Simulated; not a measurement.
# CSnOH2, r2SCAN: a self-consistent calculation at fixed positions

Program: an electronic-structure code (development build), plane waves with its own PAW datasets. The system is an isolated atom, molecule or cluster in a periodic box.

## Input

Lengths are in Å, energies in eV and positions fractional. Keys for the starting density, mixing and convergence are left out.

```yaml
crystal:
  lattice:
    - [11.553174, 0.0, 0.0]
    - [0.0, 12.032891, 0.0]
    - [0.0, 0.0, 12.841344]
  atoms:
    - { symbol: C, position: [0.531103033, 0.515821817, 0.586391848], spin: 1.0 }
    - { symbol: Sn, position: [0.513015978, 0.50136704, 0.443430672] }
    - { symbol: O, position: [0.411666905, 0.61144421, 0.372049344], spin: 1.0 }
    - { symbol: H, position: [0.588333095, 0.455770579, 0.627950656] }
    - { symbol: H, position: [0.569647623, 0.38855579, 0.374082131] }
kpoints:
  mp_grid: { grid: [1, 1, 1], shift: [0.0, 0.0, 0.0] }
magnetization:
  spin_polarized: true
scf:
  occupations: { method: fermi_dirac }
hamiltonian:
  pseudopotentials: { kind: paw }
  xc: r2scan
basis:
  ecutwfc: 500
```

## Result

- Free energy: -6882.1880 eV per cell, -1376.4376 eV per atom (its zero depends on the PAW datasets)
- Energy extrapolated to zero smearing: -6882.1875 eV per cell
- Valence electrons: 26
- k-points at the start of the run: 1
- Spin: collinear
- Total spin moment of the cell: about 2.0 μB

Electrons near each atom are the smooth valence density's integral over a sphere (radii in Å: C 1.06, Sn 1.40, O 0.95, H 0.66). The spheres may overlap, only waves up to 11 Å⁻¹ are summed, and the values aren't ionic charges. The spin moments are the program's own, from other spheres that don't overlap.

| Atom | Electrons | Spin moment, μB |
|---|---|---|
| C 1 | 3.79 | 0.32 |
| Sn 2 | 12.71 | 0.01 |
| O 3 | 5.43 | 0.52 |
| H 4 | 0.83 | -0.01 |
| H 5 | 0.62 | 0.06 |

Long-wave Fourier components of the smooth valence density, as its integral over the cell times exp(-iG·r), in electrons:

| h k l | d, Å | Re | Im |
|---|---|---|---|
| 0 0 1 | 12.841 | -21.3 | -7.05 |
| 0 1 0 | 12.033 | -23.3 | 3.68 |
| 1 0 0 | 11.553 | -23.8 | -0.60 |
| 0 1 1 | 8.780 | 21.8 | 3.10 |
| 0 1 -1 | 8.780 | 17.0 | -8.24 |
| 1 0 1 | 8.589 | 17.3 | 6.25 |
| 1 0 -1 | 8.589 | 22.1 | -6.20 |
| 1 1 0 | 8.334 | 23.9 | -3.10 |
| 1 -1 0 | 8.334 | 19.1 | 3.02 |
| 1 1 1 | 6.991 | -19.7 | -4.15 |
| 1 1 -1 | 6.991 | -19.5 | 9.23 |
| 1 -1 1 | 6.991 | -12.6 | -5.20 |
| 1 -1 -1 | 6.991 | -20.2 | 1.70 |
| 0 0 2 | 6.421 | 10.4 | 10.4 |

This state isn't known to be the ground state.
